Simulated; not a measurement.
# In2O6B2, r2SCAN: a self-consistent calculation at fixed positions

Program: an electronic-structure code (development build), plane waves with its own PAW datasets. The cell is a slab in vacuum. It was generated, and needn't be a real material.

## Input

Lengths are in Å, energies in eV and positions fractional. Keys for the starting density, mixing and convergence are left out.

```yaml
crystal:
  lattice:
    - [4.710675, 0.0, 0.0]
    - [2.304859, 4.071964, 0.0]
    - [0.0, 0.0, 16.524898]
  atoms:
    - { symbol: In, position: [0.931481, 0.99319, 0.025706] }
    - { symbol: In, position: [0.266973, 0.305043, 0.170946] }
    - { symbol: O, position: [0.657674, 0.217901, 0.257894] }
    - { symbol: O, position: [0.952221, 0.672446, 0.26157] }
    - { symbol: O, position: [0.235493, 0.957867, 0.266305] }
    - { symbol: O, position: [0.947029, 0.308207, 0.109512] }
    - { symbol: O, position: [0.623713, 0.954937, 0.111585] }
    - { symbol: O, position: [0.323204, 0.602656, 0.122771] }
    - { symbol: B, position: [0.966504, 0.938648, 0.261475] }
    - { symbol: B, position: [0.613714, 0.616549, 0.121427] }
kpoints:
  mp_grid: { grid: [5, 5, 1], shift: [0.5, 0.5, 0.0] }
magnetization:
  spin_polarized: false
scf:
  occupations: { method: cold, width: 0.0162 }
  lower_state_search: "off"
hamiltonian:
  pseudopotentials: { kind: paw }
  xc: r2scan
basis:
  ecutwfc: 500
```

## Result

- Free energy: -14943.6797 eV per cell, -1494.3680 eV per atom (its zero depends on the PAW datasets)
- Energy extrapolated to zero smearing: -14943.6797 eV per cell
- Valence electrons: 68
- k-points at the start of the run: 13
- Spin: not polarised

Electrons near each atom are the smooth valence density's integral over a sphere (radii in Å: In 1.40, O 0.95, B 1.15). The spheres may overlap, only waves up to 11 Å⁻¹ are summed, and the values aren't ionic charges.

| Atom | Electrons |
|---|---|
| In 1 | 11.48 |
| In 2 | 12.87 |
| O 3 | 5.69 |
| O 4 | 5.83 |
| O 5 | 5.77 |
| O 6 | 5.97 |
| O 7 | 5.84 |
| O 8 | 6.06 |
| B 9 | 5.97 |
| B 10 | 3.91 |

Long-wave Fourier components of the smooth valence density, as the integral over the cell of the density times exp(-iG·r), in electrons:

| h k l | d, Å | Re | Im |
|---|---|---|---|
| 0 0 1 | 16.525 | 32.3 | -47.7 |
| 0 0 2 | 8.262 | -12.7 | -30.3 |
| 0 0 3 | 5.508 | -7.51 | -1.14 |
| 0 0 4 | 4.131 | 3.47 | -6.31 |
| 1 0 0 | 4.099 | 9.42 | -2.53 |
| 0 1 0 | 4.072 | 9.16 | -5.94 |
| 1 1 0 | 4.056 | 3.27 | 9.64 |
| 1 0 1 | 3.979 | 0.52 | -1.75 |
| 1 0 -1 | 3.979 | 11.3 | 4.02 |
| 0 1 1 | 3.954 | 0.48 | -5.69 |
| 0 1 -1 | 3.954 | 10.9 | -1.40 |
| 1 1 1 | 3.939 | 10.1 | 6.92 |
| 1 1 -1 | 3.939 | -2.48 | 2.00 |
| 1 0 2 | 3.672 | 0.17 | 9.11 |

This state isn't known to be the ground state.
